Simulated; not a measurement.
# Ge2Hf2O8, a composed functional: a self-consistent calculation at fixed positions

Program: an electronic-structure code (development build), plane waves with its own PAW datasets. The cell is a slab in vacuum. It was generated, and needn't be a real material.

## Input

Lengths are in Å, energies in eV and positions fractional. Keys for the starting density, mixing and convergence are left out.

```yaml
crystal:
  lattice:
    - [6.231245, 0.0, 0.0]
    - [-0.205522, -6.986772, 0.0]
    - [0.0, 0.0, 19.43999297]
  atoms:
    - { symbol: Ge, position: [0.909482, 0.090133, 0.44708296] }
    - { symbol: Ge, position: [0.463016, 0.323079, 0.4481312] }
    - { symbol: Hf, position: [0.955671, 0.592425, 0.44843693] }
    - { symbol: Hf, position: [0.456721, 0.843011, 0.45268635] }
    - { symbol: O, position: [0.577367, 0.809828, 0.55823126] }
    - { symbol: O, position: [0.193221, 0.396323, 0.49423396] }
    - { symbol: O, position: [0.823274, 0.874375, 0.43724296] }
    - { symbol: O, position: [0.155528, 0.783734, 0.50919992] }
    - { symbol: O, position: [0.535993, 0.115348, 0.48616435] }
    - { symbol: O, position: [0.924148, 0.551853, 0.56275704] }
    - { symbol: O, position: [0.581899, 0.566714, 0.46360095] }
    - { symbol: O, position: [0.944432, 0.123546, 0.54008294] }
kpoints:
  mp_grid: { grid: [3, 3, 1], shift: [0.0, 0.0, 0.0] }
magnetization:
  spin_polarized: false
scf:
  occupations: { method: fermi_dirac, width: 0.0185 }
  lower_state_search: "off"
hamiltonian:
  pseudopotentials: { kind: paw }
  xc:
    exchange: { pbe: { weight: 1.0, kappa: 0.712, mu: 0.2326 } }
    correlation: pbe
efield:
  axis: 3
  dipole_correction: true
basis:
  ecutwfc: 420
```

## Result

- Free energy: -44602.5782 eV per cell, -3716.8815 eV per atom (its zero depends on the PAW datasets)
- Energy extrapolated to zero smearing: -44602.5661 eV per cell
- Valence electrons: 128
- k-points at the start of the run: 5
- Spin: not polarised

Electrons near each atom are the smooth valence density's integral over a sphere (radii in Å: Ge 1.40, Hf 1.40, O 0.95). The spheres may overlap, only waves up to 11 Å⁻¹ are summed, and the values aren't ionic charges.

| Atom | Electrons |
|---|---|
| Ge 1 | 14.17 |
| Ge 2 | 13.81 |
| Hf 3 | 23.83 |
| Hf 4 | 24.00 |
| O 5 | 5.24 |
| O 6 | 5.48 |
| O 7 | 5.92 |
| O 8 | 5.47 |
| O 9 | 5.75 |
| O 10 | 5.21 |
| O 11 | 5.67 |
| O 12 | 5.36 |

Long-wave Fourier components of the smooth valence density, as its integral over the cell times exp(-iG·r), in electrons:

| h k l | d, Å | Re | Im |
|---|---|---|---|
| 0 0 1 | 19.440 | -121 | -22.4 |
| 0 0 2 | 9.720 | 102 | 41.1 |
| 0 1 0 | 6.987 | -0.99 | 22.0 |
| 0 1 1 | 6.575 | 4.35 | -20.7 |
| 0 1 -1 | 6.575 | -2.59 | -20.5 |
| 0 0 3 | 6.480 | -73.5 | -53.8 |
| 1 0 0 | 6.229 | 1.03 | 10.3 |
| 1 0 1 | 5.931 | 1.26 | -6.95 |
| 1 0 -1 | 5.931 | -2.50 | -11.1 |
| 0 1 2 | 5.673 | -7.15 | 16.5 |
| 0 1 -2 | 5.673 | 6.00 | 16.7 |
| 1 0 2 | 5.244 | -3.91 | 1.38 |
| 1 0 -2 | 5.244 | 2.94 | 9.59 |
| 0 0 4 | 4.860 | 42.0 | 59.3 |

This state isn't known to be the ground state.
